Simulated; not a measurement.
# PtCdN6C6, r2SCAN: a self-consistent calculation at fixed positions

Program: an electronic-structure code (development build), plane waves with its own PAW datasets. The cell is strained, with displaced atoms. It was generated, and needn't be a real material.

## Input

Lengths are in Å, energies in eV and positions fractional. Keys for the starting density, mixing and convergence are left out.

```yaml
crystal:
  lattice:
    - [-0.04637459, 5.60109799, 5.65936705]
    - [5.59399429, -0.21835098, 5.83134343]
    - [5.37691235, 5.55599243, -0.00126903]
  atoms:
    - { symbol: Pt, position: [0.00140645, 0.00153992, 0.99799496] }
    - { symbol: Cd, position: [0.49933424, 0.49413116, 0.50934382] }
    - { symbol: "N", position: [0.71588467, 0.71660381, 0.28080942] }
    - { symbol: "N", position: [0.29098439, 0.28760357, 0.71318703] }
    - { symbol: "N", position: [0.2853738, 0.7165964, 0.70769117] }
    - { symbol: "N", position: [0.71592446, 0.28045746, 0.28611187] }
    - { symbol: "N", position: [0.71444865, 0.2922829, 0.71077174] }
    - { symbol: "N", position: [0.28544888, 0.71292634, 0.2868338] }
    - { symbol: C, position: [0.81549188, 0.81688535, 0.18143576] }
    - { symbol: C, position: [0.19000736, 0.18473104, 0.8139253] }
    - { symbol: C, position: [0.18318774, 0.81712048, 0.8105137] }
    - { symbol: C, position: [0.82035422, 0.18165193, 0.18362384] }
    - { symbol: C, position: [0.81254446, 0.18990382, 0.81841703] }
    - { symbol: C, position: [0.18806307, 0.81550942, 0.1797072] }
kpoints:
  mp_grid: { grid: [3, 3, 3], shift: [0.0, 0.5, 0.5] }
magnetization:
  spin_polarized: false
scf:
  occupations: { method: fermi_dirac }
  lower_state_search: "off"
hamiltonian:
  pseudopotentials: { kind: paw }
  xc: r2scan
basis:
  ecutwfc: 500
```

## Result

- Free energy: -24618.5319 eV per cell, -1758.4666 eV per atom (its zero depends on the PAW datasets)
- Energy extrapolated to zero smearing: -24618.5319 eV per cell
- Valence electrons: 92
- k-points at the start of the run: 14
- Spin: not polarised

Electrons near each atom are the smooth valence density's integral over a sphere (radii in Å: Pt 1.40, Cd 1.40, N 1.02, C 1.06). The spheres may overlap, only waves up to 11 Å⁻¹ are summed, and the values aren't ionic charges.

| Atom | Electrons |
|---|---|
| Pt 1 | 17.43 |
| Cd 2 | 18.45 |
| N 3 | 5.31 |
| N 4 | 5.27 |
| N 5 | 5.42 |
| N 6 | 5.44 |
| N 7 | 5.28 |
| N 8 | 5.28 |
| C 9 | 4.62 |
| C 10 | 4.52 |
| C 11 | 4.80 |
| C 12 | 4.87 |
| C 13 | 4.55 |
| C 14 | 4.58 |

Long-wave Fourier components of the smooth valence density, as its integral over the cell times exp(-iG·r), in electrons:

| h k l | d, Å | Re | Im |
|---|---|---|---|
| 0 1 0 | 6.752 | 0.07 | -0.80 |
| 1 0 0 | 6.488 | -0.17 | -0.24 |
| 1 1 1 | 6.413 | -0.27 | 0.19 |
| 0 0 1 | 6.409 | -0.13 | 1.22 |
| 1 1 0 | 5.742 | 51.5 | 0.54 |
| 1 0 1 | 5.681 | 51.4 | -0.82 |
| 0 1 1 | 5.502 | 50.9 | -0.70 |
| 0 1 -1 | 4.099 | 20.6 | 1.61 |
| 1 -1 0 | 4.047 | 20.3 | -0.66 |
| 1 2 1 | 4.032 | 20.2 | -0.32 |
| 2 1 1 | 3.981 | 20.2 | 0.25 |
| 1 0 -1 | 3.916 | 20.0 | 1.28 |
| 1 1 2 | 3.864 | 20.0 | -1.42 |
| 1 2 0 | 3.519 | -1.85 | -1.63 |

This state isn't known to be the ground state.
